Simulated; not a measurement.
# Pb2Ga4O8, PBE: a self-consistent calculation at fixed positions

Program: an electronic-structure code (development build), plane waves with its own PAW datasets. The cell matches entry 2002297 of the Crystallography Open Database, at 1.039 times its volume per atom.

## Input

Lengths are in Å, energies in eV and positions fractional. Keys for the starting density, mixing and convergence are left out.

```yaml
crystal:
  lattice:
    - [2.893792, 0.0, 4.624614]
    - [0.0, 8.685155, 0.0]
    - [-2.562409, 0.0, 4.624614]
  atoms:
    - { symbol: Pb, position: [0.0599, 0.25, 0.9703] }
    - { symbol: Pb, position: [0.947, 0.7501, 0.027] }
    - { symbol: Ga, position: [0.3488, 0.0535, 0.3639] }
    - { symbol: Ga, position: [0.6585, 0.9486, 0.7095] }
    - { symbol: Ga, position: [0.6576, 0.5523, 0.7098] }
    - { symbol: Ga, position: [0.3478, 0.4476, 0.364] }
    - { symbol: O, position: [0.3684, 0.0607, 0.0031] }
    - { symbol: O, position: [0.3668, 0.4426, 0.9999] }
    - { symbol: O, position: [0.0042, 0.9985, 0.6711] }
    - { symbol: O, position: [0.001, 0.5028, 0.6714] }
    - { symbol: O, position: [0.6349, 0.8408, 0.3663] }
    - { symbol: O, position: [0.6399, 0.5608, 0.3643] }
    - { symbol: O, position: [0.6242, 0.7523, 0.8641] }
    - { symbol: O, position: [0.3868, 0.2494, 0.4838] }
kpoints:
  mp_grid: { grid: [4, 2, 4], shift: [0.0, 0.5, 0.0] }
magnetization:
  spin_polarized: false
scf:
  occupations: { method: fermi_dirac, width: 0.0616 }
  lower_state_search: "off"
hamiltonian:
  pseudopotentials: { kind: paw }
  xc: pbe
basis:
  ecutwfc: 420
```

## Result

- Free energy: -43484.6946 eV per cell, -3106.0496 eV per atom (its zero depends on the PAW datasets)
- Energy extrapolated to zero smearing: -43484.6946 eV per cell
- Valence electrons: 128
- k-points at the start of the run: 16
- Spin: not polarised

Electrons near each atom are the smooth valence density's integral over a sphere (radii in Å: Pb 1.40, Ga 1.40, O 0.95). The spheres may overlap, only waves up to 11 Å⁻¹ are summed, and the values aren't ionic charges.

| Atom | Electrons |
|---|---|
| Pb 1 | 11.84 |
| Pb 2 | 12.17 |
| Ga 3 | 12.75 |
| Ga 4 | 12.88 |
| Ga 5 | 13.17 |
| Ga 6 | 13.08 |
| O 7 | 5.70 |
| O 8 | 5.70 |
| O 9 | 5.70 |
| O 10 | 5.71 |
| O 11 | 5.64 |
| O 12 | 5.70 |
| O 13 | 5.73 |
| O 14 | 5.71 |

Long-wave Fourier components of the smooth valence density, as the integral over the cell of the density times exp(-iG·r), in electrons:

| h k l | d, Å | Re | Im |
|---|---|---|---|
| 0 1 0 | 8.685 | -2.30 | 3.02 |
| 1 0 0 | 4.773 | -16.2 | 0.33 |
| 0 0 1 | 4.625 | -2.38 | 9.69 |
| 1 0 1 | 4.625 | -2.36 | 9.76 |
| 0 2 0 | 4.343 | 22.7 | 0.87 |
| 1 1 0 | 4.183 | -31.2 | -2.30 |
| 1 -1 0 | 4.183 | 33.5 | -0.79 |
| 0 1 1 | 4.082 | -6.72 | 4.90 |
| 0 1 -1 | 4.082 | 9.34 | 1.84 |
| 1 1 1 | 4.082 | 7.32 | -2.39 |
| 1 -1 1 | 4.082 | -11.5 | 3.02 |
| 1 2 0 | 3.212 | -21.5 | -4.14 |
| 1 -2 0 | 3.212 | -19.5 | -2.84 |
| 0 2 1 | 3.166 | -24.9 | 6.37 |

This state isn't known to be the ground state.
